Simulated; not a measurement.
# K2HF4, a composed functional: a self-consistent calculation at fixed positions

Program: an electronic-structure code (development build), plane waves with its own PAW datasets. The cell is a crystal's, with a point defect. It was generated, and needn't be a real material.

## Input

Lengths are in Å, energies in eV and positions fractional. Keys for the starting density, mixing and convergence are left out.

```yaml
crystal:
  lattice:
    - [-2.796148, 2.758515, 3.344908]
    - [2.739365, -2.838931, 3.364585]
    - [2.843872, 2.886655, -3.411862]
  atoms:
    - { symbol: K, position: [0.197036, 0.226955, 0.992958] }
    - { symbol: K, position: [0.73936, 0.738169, 0.018734] }
    - { symbol: H, position: [0.061656, 0.531666, 0.536123] }
    - { symbol: F, position: [0.654595, 0.149576, 0.766178] }
    - { symbol: F, position: [0.151531, 0.358745, 0.527143] }
    - { symbol: F, position: [0.376162, 0.84763, 0.222224] }
    - { symbol: F, position: [0.876954, 0.632459, 0.524717] }
kpoints:
  mp_grid: { grid: [3, 3, 3], shift: [0, 0, 0] }
magnetization:
  spin_polarized: false
scf:
  occupations: { method: fermi_dirac }
hamiltonian:
  pseudopotentials: { kind: paw }
  xc:
    exchange: pbe
    correlation: pbe
    exx: { coeff: 0.343, omega: 0.121 }
basis:
  ecutwfc: 420
```

## Result

The hybrid ran on the mesh above. Its free energy and density were then corrected to a 4×4×5 mesh, by adding the change that a PBE run showed between the two meshes.

- Free energy: -6327.4764 eV per cell, -903.9252 eV per atom (its zero depends on the PAW datasets)
- Valence electrons: 47
- k-points at the start of the run: 14
- Spin: not polarised

Electrons near each atom are the smooth valence density's integral over a sphere (radii in Å: K 1.40, H 0.66, F 0.96). The spheres may overlap, only waves up to 11 Å⁻¹ are summed, and the values aren't ionic charges.

| Atom | Electrons |
|---|---|
| K 1 | 7.86 |
| K 2 | 7.85 |
| H 3 | 1.03 |
| F 4 | 6.54 |
| F 5 | 6.86 |
| F 6 | 6.53 |
| F 7 | 6.82 |

Long-wave Fourier components of the smooth valence density, as its integral over the cell times exp(-iG·r), in electrons:

| h k l | d, Å | Re | Im |
|---|---|---|---|
| 0 1 -1 | 4.369 | -0.98 | 1.75 |
| 1 0 -1 | 4.326 | 0.09 | -1.53 |
| 1 0 0 | 4.269 | 2.49 | 0.19 |
| 0 1 0 | 4.256 | -1.14 | 0.00 |
| 0 0 1 | 4.002 | 1.21 | 1.77 |
| 1 -1 0 | 3.936 | 1.49 | 2.24 |
| 1 1 -1 | 3.354 | 13.1 | -4.16 |
| 1 -1 1 | 2.822 | 7.47 | 0.86 |
| 1 -1 -1 | 2.791 | 6.07 | 1.48 |
| 1 1 -2 | 2.608 | -18.2 | -5.93 |
| 0 2 -1 | 2.559 | -16.8 | -1.63 |
| 2 0 -1 | 2.547 | -16.0 | -1.19 |
| 1 1 0 | 2.535 | -15.8 | -1.91 |
| 0 1 -2 | 2.394 | -14.5 | -1.91 |

This state isn't known to be the ground state.
